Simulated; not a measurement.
# Ca2Cl6Rb2, a composed functional: a self-consistent calculation at fixed positions

Program: an electronic-structure code (development build), plane waves with its own PAW datasets. The cell is a known structure type with other elements put in, at an estimated volume. It was generated, and needn't be a real material.

## Input

Lengths are in Å, energies in eV and positions fractional. Keys for the starting density, mixing and convergence are left out.

```yaml
crystal:
  lattice:
    - [8.12915, 0.0, 0.0]
    - [0.0, 7.063649, 0.0]
    - [-1.660583, 0.0, 5.664078]
  atoms:
    - { symbol: Ca, position: [0.1205, 0.25, 0.0738] }
    - { symbol: Ca, position: [0.8795, 0.75, 0.9262] }
    - { symbol: Cl, position: [0.1256, 0.25, 0.6761] }
    - { symbol: Cl, position: [0.8744, 0.75, 0.3239] }
    - { symbol: Cl, position: [0.3233, 0.0062, 0.1878] }
    - { symbol: Cl, position: [0.6767, 0.5062, 0.8122] }
    - { symbol: Cl, position: [0.6767, 0.9938, 0.8122] }
    - { symbol: Cl, position: [0.3233, 0.4938, 0.1878] }
    - { symbol: Rb, position: [0.7057, 0.25, 0.3257] }
    - { symbol: Rb, position: [0.2943, 0.75, 0.6743] }
kpoints:
  mp_grid: { grid: [3, 3, 3], shift: [0.5, 0.0, 0.0] }
magnetization:
  spin_polarized: false
scf:
  occupations: { method: gaussian, width: 0.039 }
  lower_state_search: "off"
hamiltonian:
  pseudopotentials: { kind: paw }
  xc: { exchange: { rpbe: 0.18, slater: 0.82 }, correlation: pbe }
basis:
  ecutwfc: 420
```

## Result

- Free energy: -16072.3349 eV per cell, -1607.2335 eV per atom (its zero depends on the PAW datasets)
- Energy extrapolated to zero smearing: -16072.3349 eV per cell
- Valence electrons: 80
- k-points at the start of the run: 10
- Spin: not polarised

Electrons near each atom are the smooth valence density's integral over a sphere (radii in Å: Ca 1.40, Cl 1.28, Rb 1.40). The spheres may overlap, only waves up to 11 Å⁻¹ are summed, and the values aren't ionic charges.

| Atom | Electrons |
|---|---|
| Ca 1 | 8.86 |
| Ca 2 | 8.86 |
| Cl 3 | 6.21 |
| Cl 4 | 6.21 |
| Cl 5 | 6.22 |
| Cl 6 | 6.22 |
| Cl 7 | 6.22 |
| Cl 8 | 6.22 |
| Rb 9 | 7.42 |
| Rb 10 | 7.42 |

Long-wave Fourier components of the smooth valence density, as its integral over the cell times exp(-iG·r), in electrons:

| h k l | d, Å | Re | Im |
|---|---|---|---|
| 1 0 0 | 7.801 | 5.97 | 0.00 |
| 0 0 1 | 5.664 | 11.7 | 0.00 |
| 1 0 -1 | 5.355 | 9.48 | 0.00 |
| 1 1 0 | 5.236 | -6.99 | 0.00 |
| 1 -1 0 | 5.236 | 6.99 | 0.00 |
| 0 1 1 | 4.419 | -8.39 | 0.00 |
| 0 1 -1 | 4.419 | 8.39 | 0.00 |
| 1 1 -1 | 4.268 | -16.1 | 0.00 |
| 1 -1 -1 | 4.268 | 16.1 | 0.00 |
| 1 0 1 | 4.071 | -0.85 | 0.00 |
| 2 0 0 | 3.900 | -20.5 | 0.00 |
| 2 0 -1 | 3.741 | -10.3 | 0.00 |
| 0 2 0 | 3.532 | -14.1 | 0.00 |
| 1 1 1 | 3.527 | -5.66 | 0.00 |

This state isn't known to be the ground state.
